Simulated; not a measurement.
# La2Se4V2O2, r2SCANh: a self-consistent calculation at fixed positions

Program: an electronic-structure code (development build), plane waves with its own PAW datasets. The cell is strained, with displaced atoms. It was generated, and needn't be a real material.

## Input

Lengths are in Å, energies in eV and positions fractional. Keys for the starting density, mixing and convergence are left out.

```yaml
crystal:
  lattice:
    - [0.012562, 3.771073, -0.096617]
    - [5.626101, -1.866605, 0.11197]
    - [-0.06456, 0.209857, -8.589817]
  atoms:
    - { symbol: La, position: [0.244482, 0.468042, 0.792114] }
    - { symbol: La, position: [0.778651, 0.542296, 0.19668] }
    - { symbol: Se, position: [0.956913, 0.901041, 0.797605] }
    - { symbol: Se, position: [0.043783, 0.098356, 0.206894] }
    - { symbol: Se, position: [0.642841, 0.278059, 0.534912] }
    - { symbol: Se, position: [0.347827, 0.718978, 0.46126] }
    - { symbol: V, position: [0.480136, 0.994239, 0.002704] }
    - { symbol: V, position: [0.996486, 0.001298, 0.500113] }
    - { symbol: O, position: [0.637176, 0.328564, 0.929691] }
    - { symbol: O, position: [0.349297, 0.681125, 0.06386] }
kpoints:
  mp_grid: { grid: [3, 2, 1], shift: [0, 0, 0] }
magnetization:
  spin_polarized: false
scf:
  occupations: { method: fermi_dirac }
hamiltonian:
  pseudopotentials: { kind: paw }
  xc: r2scanh
total_charge: 1
basis:
  ecutwfc: 500
```

## Result

The hybrid ran on the mesh above. Its free energy and density were then corrected to a 5×3×2 mesh, by adding the change that an r2SCAN run showed between the two meshes.

- Free energy: -41437.2989 eV per cell, -4143.7299 eV per atom (its zero depends on the PAW datasets)
- Valence electrons: 123
- k-points at the start of the run: 4
- Spin: not polarised

Electrons near each atom are the smooth valence density's integral over a sphere (radii in Å: La 1.40, Se 1.40, V 1.40, O 0.95). The spheres may overlap, only waves up to 11 Å⁻¹ are summed, and the values aren't ionic charges.

| Atom | Electrons |
|---|---|
| La 1 | 8.17 |
| La 2 | 8.16 |
| Se 3 | 15.16 |
| Se 4 | 15.16 |
| Se 5 | 15.19 |
| Se 6 | 15.17 |
| V 7 | 12.43 |
| V 8 | 12.12 |
| O 9 | 5.73 |
| O 10 | 5.78 |

Long-wave Fourier components of the smooth valence density, as its integral over the cell times exp(-iG·r), in electrons:

| h k l | d, Å | Re | Im |
|---|---|---|---|
| 0 0 1 | 8.580 | -4.81 | -0.24 |
| 0 1 0 | 5.632 | 19.9 | 0.94 |
| 0 1 -1 | 4.750 | 4.63 | 1.88 |
| 0 1 1 | 4.668 | 0.69 | 0.60 |
| 0 0 2 | 4.290 | 18.1 | 0.42 |
| 1 0 0 | 3.581 | 3.84 | -1.76 |
| 1 -1 0 | 3.565 | 3.56 | -1.34 |
| 0 1 -2 | 3.445 | 12.9 | 0.20 |
| 0 1 2 | 3.382 | -7.39 | 0.43 |
| 1 -1 1 | 3.356 | 6.65 | -0.54 |
| 1 0 1 | 3.355 | -7.25 | -1.63 |
| 1 0 -1 | 3.257 | 1.99 | -0.10 |
| 1 -1 -1 | 3.232 | -5.83 | -2.16 |
| 0 0 3 | 2.860 | -35.3 | -0.74 |

This state isn't known to be the ground state.
